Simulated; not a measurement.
# YTl, a composed functional: a self-consistent calculation at fixed positions

Program: an electronic-structure code (development build), plane waves with its own PAW datasets. The cell is a known structure type with other elements put in, then strained and with its atoms displaced. It was generated, and needn't be a real material.

## Input

Lengths are in Å, energies in eV and positions fractional. Keys for the starting density, mixing and convergence are left out.

```yaml
crystal:
  lattice:
    - [3.938315, -0.005533, -0.008436]
    - [-0.005533, 3.933869, -0.001797]
    - [-0.008436, -0.001797, 3.930868]
  atoms:
    - { symbol: "Y", position: [0.003321, 0.003674, 0.020133] }
    - { symbol: Tl, position: [0.532282, 0.5143, 0.506383] }
kpoints:
  mp_grid: { grid: [5, 5, 5], shift: [0.0, 0.0, 0.0] }
magnetization:
  spin_polarized: false
scf:
  occupations: { method: tetrahedron }
  lower_state_search: "off"
hamiltonian:
  pseudopotentials: { kind: paw }
  xc: { exchange: { b88: 0.7, slater: 0.3 }, correlation: vwn5 }
basis:
  ecutwfc: 420
```

## Result

- Free energy: -15311.9161 eV per cell, -7655.9580 eV per atom (its zero depends on the PAW datasets)
- Valence electrons: 24
- k-points at the start of the run: 63
- Spin: not polarised

Electrons near each atom are the smooth valence density's integral over a sphere (radii in Å: Y 1.40, Tl 1.40). The spheres may overlap, only waves up to 11 Å⁻¹ are summed, and the values aren't ionic charges.

| Atom | Electrons |
|---|---|
| Y 1 | 8.77 |
| Tl 2 | 11.38 |

Long-wave Fourier components of the smooth valence density, as its integral over the cell times exp(-iG·r), in electrons:

| h k l | d, Å | Re | Im |
|---|---|---|---|
| 1 0 0 | 3.938 | -1.93 | 1.66 |
| 0 1 0 | 3.934 | -2.07 | 0.64 |
| 0 0 1 | 3.931 | -2.16 | -0.50 |
| 1 0 -1 | 2.788 | 11.0 | -0.53 |
| 1 -1 0 | 2.787 | 11.1 | -0.71 |
| 0 1 -1 | 2.782 | 11.0 | 0.17 |
| 1 1 0 | 2.779 | 10.8 | -2.03 |
| 0 1 1 | 2.779 | 11.0 | -1.52 |
| 1 0 1 | 2.776 | 10.8 | -2.21 |
| 1 -1 -1 | 2.276 | -1.05 | 0.81 |
| 1 1 -1 | 2.273 | -0.89 | 1.47 |
| 1 -1 1 | 2.271 | -1.00 | 0.26 |
| 1 1 1 | 2.265 | -0.81 | 0.91 |
| 2 0 0 | 1.969 | 6.14 | -1.55 |

This state isn't known to be the ground state.
